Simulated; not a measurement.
# TbPd2Si2, PBE: a self-consistent calculation at fixed positions

Program: an electronic-structure code (development build), plane waves with its own PAW datasets. The cell is a known structure type with other elements put in, at an estimated volume. It was generated, and needn't be a real material.

## Input

Lengths are in Å, energies in eV and positions fractional. Keys for the starting density, mixing and convergence are left out.

```yaml
crystal:
  lattice:
    - [0.0, 4.0961008, 0.0]
    - [4.0961008, 0.0, 0.0]
    - [2.04804991, 2.04804991, -4.93870963]
  atoms:
    - { symbol: Tb, position: [0.0, 0.0, 0.0] }
    - { symbol: Pd, position: [0.75, 0.25, 0.5] }
    - { symbol: Pd, position: [0.25, 0.75, 0.5] }
    - { symbol: Si, position: [0.375, 0.375, 0.25] }
    - { symbol: Si, position: [0.625, 0.625, 0.75] }
kpoints:
  mp_grid: { grid: [5, 5, 4], shift: [0.0, 0.0, 0.0] }
magnetization:
  spin_polarized: true
scf:
  occupations: { method: fermi_dirac }
hamiltonian:
  pseudopotentials: { kind: paw }
  xc: pbe
basis:
  ecutwfc: 420
```

## Result

- Free energy: -25165.5088 eV per cell, -5033.1018 eV per atom (its zero depends on the PAW datasets)
- Energy extrapolated to zero smearing: -25165.3891 eV per cell
- Valence electrons: 63
- k-points at the start of the run: 33
- Spin: collinear
- Total spin moment of the cell: about 5.9 μB

Electrons near each atom are the smooth valence density's integral over a sphere (radii in Å: Tb 1.40, Pd 1.40, Si 1.40). The spheres may overlap, only waves up to 11 Å⁻¹ are summed, and the values aren't ionic charges. The spin moments are the program's own, from other spheres that don't overlap.

| Atom | Electrons | Spin moment, μB |
|---|---|---|
| Tb 1 | 16.73 | 5.89 |
| Pd 2 | 17.70 | 0.01 |
| Pd 3 | 17.70 | 0.01 |
| Si 4 | 3.83 | -0.01 |
| Si 5 | 3.83 | -0.01 |

Long-wave Fourier components of the smooth valence density, as its integral over the cell times exp(-iG·r), in electrons:

| h k l | d, Å | Re | Im |
|---|---|---|---|
| 0 0 1 | 4.939 | -15.0 | 0.00 |
| 1 0 1 | 3.784 | 10.9 | 0.00 |
| 0 1 0 | 3.784 | 10.9 | 0.00 |
| 0 1 1 | 3.784 | 10.9 | 0.00 |
| 1 0 0 | 3.784 | 10.9 | 0.00 |
| 1 1 1 | 2.896 | -9.56 | 0.00 |
| 1 -1 0 | 2.896 | -9.56 | 0.00 |
| 0 1 2 | 2.566 | 10.9 | 0.00 |
| 0 1 -1 | 2.566 | 10.9 | 0.00 |
| 1 0 2 | 2.566 | 10.9 | 0.00 |
| 1 0 -1 | 2.566 | 10.9 | 0.00 |
| 1 1 0 | 2.498 | 29.4 | 0.00 |
| 1 1 2 | 2.498 | 29.4 | 0.00 |
| 1 -1 1 | 2.498 | 29.4 | 0.00 |

This state isn't known to be the ground state. An open f shell has many self-consistent states, and a run often ends in a higher one.
